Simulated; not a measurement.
# Ba2O6TbSb, PBE: a self-consistent calculation at fixed positions

Program: an electronic-structure code (development build), plane waves with its own PAW datasets. The cell matches entry 1535918 of the Crystallography Open Database, at 1.035 times its volume per atom.

## Input

Lengths are in Å, energies in eV and positions fractional. Keys for the starting density, mixing and convergence are left out.

```yaml
crystal:
  lattice:
    - [0.0, 4.27474, 4.27474]
    - [4.27474, 0.0, 4.27474]
    - [4.27474, 4.27474, 0.0]
  atoms:
    - { symbol: Ba, position: [0.25, 0.25, 0.25] }
    - { symbol: Ba, position: [0.75, 0.75, 0.75] }
    - { symbol: O, position: [0.765, 0.235, 0.235] }
    - { symbol: O, position: [0.235, 0.765, 0.235] }
    - { symbol: O, position: [0.235, 0.765, 0.765] }
    - { symbol: O, position: [0.765, 0.235, 0.765] }
    - { symbol: O, position: [0.235, 0.235, 0.765] }
    - { symbol: O, position: [0.765, 0.765, 0.235] }
    - { symbol: Tb, position: [0.5, 0.5, 0.5] }
    - { symbol: Sb, position: [0.0, 0.0, 0.0] }
kpoints:
  mp_grid: { grid: [4, 4, 4], shift: [0.0, 0.0, 0.0] }
magnetization:
  spin_polarized: false
scf:
  occupations: { method: fermi_dirac }
  lower_state_search: "off"
hamiltonian:
  pseudopotentials: { kind: paw }
  xc: pbe
basis:
  ecutwfc: 420
```

## Result

- Free energy: -31737.4508 eV per cell, -3173.7451 eV per atom (its zero depends on the PAW datasets)
- Energy extrapolated to zero smearing: -31737.0070 eV per cell
- Valence electrons: 90
- k-points at the start of the run: 8
- Spin: not polarised

Electrons near each atom are the smooth valence density's integral over a sphere (radii in Å: Ba 1.40, O 0.95, Tb 1.40, Sb 1.40). The spheres may overlap, only waves up to 11 Å⁻¹ are summed, and the values aren't ionic charges.

| Atom | Electrons |
|---|---|
| Ba 1 | 7.35 |
| Ba 2 | 7.35 |
| O 3 | 5.69 |
| O 4 | 5.69 |
| O 5 | 5.69 |
| O 6 | 5.69 |
| O 7 | 5.69 |
| O 8 | 5.69 |
| Tb 9 | 17.03 |
| Sb 10 | 13.84 |

Long-wave Fourier components of the smooth valence density, as its integral over the cell times exp(-iG·r), in electrons:

| h k l | d, Å | Re | Im |
|---|---|---|---|
| 0 0 1 | 4.936 | -0.45 | 0.00 |
| 0 1 0 | 4.936 | -0.45 | 0.00 |
| 1 0 0 | 4.936 | -0.45 | 0.00 |
| 1 1 1 | 4.936 | -0.45 | 0.00 |
| 0 1 1 | 4.275 | 24.9 | 0.00 |
| 1 0 1 | 4.275 | 24.9 | 0.00 |
| 1 1 0 | 4.275 | 24.9 | 0.00 |
| 0 1 -1 | 3.023 | 18.5 | 0.00 |
| 1 0 -1 | 3.023 | 18.5 | 0.00 |
| 1 1 2 | 3.023 | 18.5 | 0.00 |
| 1 2 1 | 3.023 | 18.5 | 0.00 |
| 1 -1 0 | 3.023 | 18.5 | 0.00 |
| 2 1 1 | 3.023 | 18.5 | 0.00 |
| 1 1 -1 | 2.578 | -3.29 | 0.00 |

This state isn't known to be the ground state.
